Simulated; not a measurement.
# SnPd2Y, a composed functional: a self-consistent calculation at fixed positions

Program: an electronic-structure code (development build), plane waves with its own PAW datasets. The cell is a known structure type with other elements put in, at an estimated volume. It was generated, and needn't be a real material.

## Input

Lengths are in Å, energies in eV and positions fractional. Keys for the starting density, mixing and convergence are left out.

```yaml
crystal:
  lattice:
    - [0.0, 3.346381, 3.346381]
    - [3.346381, 0.0, 3.346381]
    - [3.346381, 3.346381, 0.0]
  atoms:
    - { symbol: Sn, position: [0.0, 0.0, 0.0] }
    - { symbol: Pd, position: [0.25, 0.25, 0.25] }
    - { symbol: Pd, position: [0.75, 0.75, 0.75] }
    - { symbol: "Y", position: [0.5, 0.5, 0.5] }
kpoints:
  mp_grid: { grid: [3, 3, 3], shift: [0, 0, 0] }
magnetization:
  spin_polarized: false
scf:
  occupations: { method: gaussian, width: 0.1551 }
hamiltonian:
  pseudopotentials: { kind: paw }
  xc:
    exchange: hjs_pbesol
    correlation: pbesol
    exx: { coeff: 0.213, omega: 0.176 }
basis:
  ecutwfc: 420
```

## Result

The hybrid ran on the mesh above. Its free energy and density were then corrected to a 5×5×5 mesh, by adding the change that a PBEsol run showed between the two meshes.

- Free energy: -23632.6695 eV per cell, -5908.1674 eV per atom (its zero depends on the PAW datasets)
- Valence electrons: 61
- k-points at the start of the run: 4
- Spin: not polarised

Electrons near each atom are the smooth valence density's integral over a sphere (radii in Å: Sn 1.40, Pd 1.40, Y 1.40). The spheres may overlap, only waves up to 11 Å⁻¹ are summed, and the values aren't ionic charges.

| Atom | Electrons |
|---|---|
| Sn 1 | 12.33 |
| Pd 2 | 17.41 |
| Pd 3 | 17.41 |
| Y 4 | 8.94 |

Long-wave Fourier components of the smooth valence density, as its integral over the cell times exp(-iG·r), in electrons:

| h k l | d, Å | Re | Im |
|---|---|---|---|
| 0 0 1 | 3.864 | 3.13 | 0.00 |
| 0 1 0 | 3.864 | 3.13 | 0.00 |
| 1 0 0 | 3.864 | 3.13 | 0.00 |
| 1 1 1 | 3.864 | 3.13 | 0.00 |
| 0 1 1 | 3.346 | -10.6 | 0.00 |
| 1 0 1 | 3.346 | -10.6 | 0.00 |
| 1 1 0 | 3.346 | -10.6 | 0.00 |
| 0 1 -1 | 2.366 | 28.7 | 0.00 |
| 1 0 -1 | 2.366 | 28.7 | 0.00 |
| 1 1 2 | 2.366 | 28.7 | 0.00 |
| 1 2 1 | 2.366 | 28.7 | 0.00 |
| 1 -1 0 | 2.366 | 28.7 | 0.00 |
| 2 1 1 | 2.366 | 28.7 | 0.00 |
| 0 1 2 | 2.018 | 2.39 | 0.00 |

This state isn't known to be the ground state.
